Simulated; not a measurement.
# Rh3TmB2, a composed functional: a self-consistent calculation at fixed positions

Program: an electronic-structure code (development build), plane waves with its own PAW datasets. The cell is a known structure type with other elements put in, at an estimated volume. It was generated, and needn't be a real material.

## Input

Lengths are in Å, energies in eV and positions fractional. Keys for the starting density, mixing and convergence are left out.

```yaml
crystal:
  lattice:
    - [2.742754, 4.750585, 0.0]
    - [-2.742754, 4.750585, 0.0]
    - [0.0, 0.0, 3.025518]
  atoms:
    - { symbol: Rh, position: [0.5, 0.5, 0.5] }
    - { symbol: Rh, position: [0.5, 0.0, 0.5] }
    - { symbol: Rh, position: [0.0, 0.5, 0.5] }
    - { symbol: Tm, position: [0.0, 0.0, 0.0] }
    - { symbol: B, position: [0.3333, 0.3334, 0.0] }
    - { symbol: B, position: [0.6666, 0.6667, 0.0] }
kpoints:
  mp_grid: { grid: [4, 4, 6], shift: [0.0, 0.0, 0.0] }
magnetization:
  spin_polarized: false
scf:
  occupations: { method: gaussian, width: 0.0309 }
  lower_state_search: "off"
hamiltonian:
  pseudopotentials: { kind: paw }
  xc:
    exchange: { pbe: { weight: 1.0, kappa: 0.921, mu: 0.1575 } }
    correlation: lda
basis:
  ecutwfc: 420
```

## Result

- Free energy: -32452.7251 eV per cell, -5408.7875 eV per atom (its zero depends on the PAW datasets)
- Energy extrapolated to zero smearing: -32452.7171 eV per cell
- Valence electrons: 80
- k-points at the start of the run: 28
- Spin: not polarised

Electrons near each atom are the smooth valence density's integral over a sphere (radii in Å: Rh 1.40, Tm 1.40, B 1.15). The spheres may overlap, only waves up to 11 Å⁻¹ are summed, and the values aren't ionic charges.

| Atom | Electrons |
|---|---|
| Rh 1 | 16.68 |
| Rh 2 | 16.68 |
| Rh 3 | 16.68 |
| Tm 4 | 20.97 |
| B 5 | 3.04 |
| B 6 | 3.04 |

Long-wave Fourier components of the smooth valence density, as its integral over the cell times exp(-iG·r), in electrons:

| h k l | d, Å | Re | Im |
|---|---|---|---|
| 0 1 0 | 4.751 | 3.11 | 0.00 |
| 1 0 0 | 4.751 | 3.11 | 0.00 |
| 1 1 0 | 4.751 | 3.11 | 0.00 |
| 0 0 1 | 3.026 | -13.7 | 0.00 |
| 1 -1 0 | 2.743 | 7.24 | 0.00 |
| 1 2 0 | 2.743 | 7.24 | 0.00 |
| 2 1 0 | 2.743 | 7.24 | 0.00 |
| 0 1 1 | 2.552 | 22.4 | 0.00 |
| 0 1 -1 | 2.552 | 22.4 | 0.00 |
| 1 0 1 | 2.552 | 22.4 | 0.00 |
| 1 0 -1 | 2.552 | 22.4 | 0.00 |
| 1 1 1 | 2.552 | 22.4 | 0.00 |
| 1 1 -1 | 2.552 | 22.4 | 0.00 |
| 0 2 0 | 2.375 | 38.0 | 0.00 |

This state isn't known to be the ground state.
